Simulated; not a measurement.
# Zn2GaCuSe4, r2SCAN with spin-orbit coupling: a self-consistent calculation at fixed positions

Program: an electronic-structure code (development build), plane waves with its own PAW datasets. The cell is a known structure type with other elements put in, at an estimated volume. It was generated, and needn't be a real material.

## Input

Lengths are in Å, energies in eV and positions fractional. Keys for the starting density, mixing and convergence are left out.

```yaml
crystal:
  lattice:
    - [0.0, 5.563368, 0.0]
    - [5.563368, 0.0, 0.0]
    - [2.781684, 2.781684, -5.491836]
  atoms:
    - { symbol: Zn, position: [0.75, 0.25, 0.5] }
    - { symbol: Zn, position: [0.25, 0.75, 0.5] }
    - { symbol: Ga, position: [0.0, 0.0, 0.0] }
    - { symbol: Cu, position: [0.5, 0.5, 0.0] }
    - { symbol: Se, position: [0.62745, 0.62745, 0.25288] }
    - { symbol: Se, position: [0.37255, 0.88033, 0.74712] }
    - { symbol: Se, position: [0.11967, 0.11967, 0.25288] }
    - { symbol: Se, position: [0.88033, 0.37255, 0.74712] }
kpoints:
  mp_grid: { grid: [4, 4, 4], shift: [0.0, 0.0, 0.5] }
magnetization:
  noncollinear: true
  spin_orbit: true
scf:
  occupations: { method: fermi_dirac, width: 0.072 }
hamiltonian:
  pseudopotentials: { kind: paw_fr }
  xc: r2scan
basis:
  ecutwfc: 500
```

## Result

- Free energy: -38969.1067 eV per cell, -4871.1383 eV per atom (its zero depends on the PAW datasets)
- Energy extrapolated to zero smearing: -38969.1067 eV per cell
- Valence electrons: 120
- k-points at the start of the run: 11
- Spin: spinor wavefunctions, with every site's spin moment under 0.01 μB

Electrons near each atom are the smooth valence density's integral over a sphere (radii in Å: Zn 1.40, Ga 1.40, Cu 1.40, Se 1.40). The spheres may overlap, only waves up to 11 Å⁻¹ are summed, and the values aren't ionic charges.

| Atom | Electrons |
|---|---|
| Zn 1 | 11.46 |
| Zn 2 | 11.46 |
| Ga 3 | 12.21 |
| Cu 4 | 18.57 |
| Se 5 | 15.24 |
| Se 6 | 15.24 |
| Se 7 | 15.24 |
| Se 8 | 15.24 |

Long-wave Fourier components of the smooth valence density, as its integral over the cell times exp(-iG·r), in electrons:

| h k l | d, Å | Re | Im |
|---|---|---|---|
| 0 0 1 | 5.492 | 6.64 | 0.00 |
| 0 1 0 | 4.963 | -5.12 | 0.00 |
| 0 1 1 | 4.963 | -5.12 | 0.00 |
| 1 0 0 | 4.963 | -5.12 | 0.00 |
| 1 0 1 | 4.963 | -5.12 | 0.00 |
| 1 1 1 | 3.934 | 7.33 | 0.00 |
| 1 -1 0 | 3.934 | 7.33 | 0.00 |
| 1 1 0 | 3.198 | 41.8 | -45.4 |
| 1 1 2 | 3.198 | 41.8 | 45.4 |
| 1 -1 1 | 3.198 | 41.8 | -45.4 |
| 1 -1 -1 | 3.198 | 41.8 | 45.4 |
| 0 1 2 | 3.058 | -6.46 | 0.00 |
| 0 1 -1 | 3.058 | -6.46 | 0.00 |
| 1 0 2 | 3.058 | -6.46 | 0.00 |

This state isn't known to be the ground state.
